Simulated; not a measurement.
# Te2V2, a composed functional: a self-consistent calculation at fixed positions

Program: an electronic-structure code (development build), plane waves with its own PAW datasets. The cell is a known structure type with other elements put in, at an estimated volume. It was generated, and needn't be a real material.

## Input

Lengths are in Å, energies in eV and positions fractional. Keys for the starting density, mixing and convergence are left out.

```yaml
crystal:
  lattice:
    - [3.786703, 0.0, 0.0]
    - [-1.893352, 3.279382, 0.0]
    - [0.0, 0.0, 6.310844]
  atoms:
    - { symbol: Te, position: [0.3333, 0.6667, 0.25], spin: 0.0 }
    - { symbol: Te, position: [0.6666, 0.3333, 0.75], spin: 0.0 }
    - { symbol: V, position: [0.0, 0.0, 0.0], spin: 2.0 }
    - { symbol: V, position: [0.0, 0.0, 0.5], spin: 2.0 }
kpoints:
  mp_grid: { grid: [6, 6, 3], shift: [0, 0, 0] }
magnetization:
  spin_polarized: true
scf:
  occupations: { method: fermi_dirac }
hamiltonian:
  pseudopotentials: { kind: paw }
  xc: { preset: r2scan0, exx: 0.158 }
basis:
  ecutwfc: 500
```

## Result

- Free energy: -19824.1522 eV per cell, -4956.0380 eV per atom (its zero depends on the PAW datasets)
- Energy extrapolated to zero smearing: -19824.1522 eV per cell
- Valence electrons: 58
- k-points at the start of the run: 26
- Spin: collinear
- Total spin moment of the cell: about 0.0 μB

Electrons near each atom are the smooth valence density's integral over a sphere (radii in Å: Te 1.40, V 1.40). The spheres may overlap, only waves up to 11 Å⁻¹ are summed, and the values aren't ionic charges. The spin moments are the program's own, from other spheres that don't overlap.

| Atom | Electrons | Spin moment, μB |
|---|---|---|
| Te 1 | 14.50 | 0.00 |
| Te 2 | 14.50 | 0.00 |
| V 3 | 12.22 | -2.49 |
| V 4 | 12.22 | 2.49 |

Long-wave Fourier components of the smooth valence density, as its integral over the cell times exp(-iG·r), in electrons:

| h k l | d, Å | Re | Im |
|---|---|---|---|
| 0 1 0 | 3.279 | 7.67 | 0.00 |
| 1 0 0 | 3.279 | 7.67 | 0.00 |
| 1 -1 0 | 3.279 | 7.67 | 0.00 |
| 0 0 2 | 3.155 | -2.35 | 0.00 |
| 0 1 1 | 2.910 | 15.9 | 0.00 |
| 0 1 -1 | 2.910 | -15.9 | 0.00 |
| 1 0 1 | 2.910 | -15.9 | -0.01 |
| 1 0 -1 | 2.910 | 15.9 | 0.01 |
| 1 -1 1 | 2.910 | 15.9 | 0.01 |
| 1 -1 -1 | 2.910 | -15.9 | -0.01 |
| 0 1 2 | 2.274 | 20.3 | 0.00 |
| 0 1 -2 | 2.274 | 20.3 | 0.00 |
| 1 0 2 | 2.274 | 20.3 | 0.00 |
| 1 0 -2 | 2.274 | 20.3 | 0.00 |

This state isn't known to be the ground state.
